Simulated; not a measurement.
# Fe2Al2, PBE: a self-consistent calculation at fixed positions

Program: an electronic-structure code (development build), plane waves with its own PAW datasets. The cell is disordered. It was generated, and needn't be a real material.

## Input

Lengths are in Å, energies in eV and positions fractional. Keys for the starting density, mixing and convergence are left out.

```yaml
crystal:
  lattice:
    - [4.542297, 0.551102, -0.455141]
    - [-0.851951, 3.467318, 0.51012]
    - [-0.37133, -0.414365, 3.276495]
  atoms:
    - { symbol: Fe, position: [0.232094, 0.886698, 0.680445] }
    - { symbol: Fe, position: [0.102273, 0.3475, 0.119238] }
    - { symbol: Al, position: [0.632652, 0.210931, 0.388264] }
    - { symbol: Al, position: [0.748544, 0.794879, 0.944776] }
kpoints:
  mp_grid: { grid: [4, 5, 6], shift: [0.0, 0.0, 0.0] }
magnetization:
  spin_polarized: false
scf:
  occupations: { method: fermi_dirac }
  lower_state_search: "off"
hamiltonian:
  pseudopotentials: { kind: paw }
  xc: pbe
basis:
  ecutwfc: 420
```

## Result

- Free energy: -10033.9296 eV per cell, -2508.4824 eV per atom (its zero depends on the PAW datasets)
- Energy extrapolated to zero smearing: -10033.8051 eV per cell
- Valence electrons: 38
- k-points at the start of the run: 62
- Spin: not polarised

Electrons near each atom are the smooth valence density's integral over a sphere (radii in Å: Fe 1.40, Al 1.40). The spheres may overlap, only waves up to 11 Å⁻¹ are summed, and the values aren't ionic charges.

| Atom | Electrons |
|---|---|
| Fe 1 | 15.84 |
| Fe 2 | 15.95 |
| Al 3 | 2.55 |
| Al 4 | 2.74 |

Long-wave Fourier components of the smooth valence density, as its integral over the cell times exp(-iG·r), in electrons:

| h k l | d, Å | Re | Im |
|---|---|---|---|
| 1 0 0 | 4.447 | 11.4 | -19.1 |
| 0 1 0 | 3.575 | 2.85 | -2.11 |
| 0 0 1 | 3.239 | 3.89 | 2.49 |
| 1 -1 0 | 2.974 | -6.12 | 1.95 |
| 1 0 -1 | 2.943 | 0.73 | 4.91 |
| 1 1 0 | 2.630 | -2.43 | -10.2 |
| 0 1 1 | 2.421 | -18.8 | 2.17 |
| 1 -1 -1 | 2.390 | -11.3 | 15.8 |
| 1 0 1 | 2.382 | 10.2 | -4.46 |
| 0 1 -1 | 2.380 | 4.07 | -19.0 |
| 2 0 0 | 2.224 | -6.25 | -10.7 |
| 1 1 -1 | 2.170 | -12.5 | -11.3 |
| 2 0 -1 | 2.055 | 9.15 | 3.84 |
| 1 -1 1 | 2.034 | 14.2 | 4.48 |

This state isn't known to be the ground state.
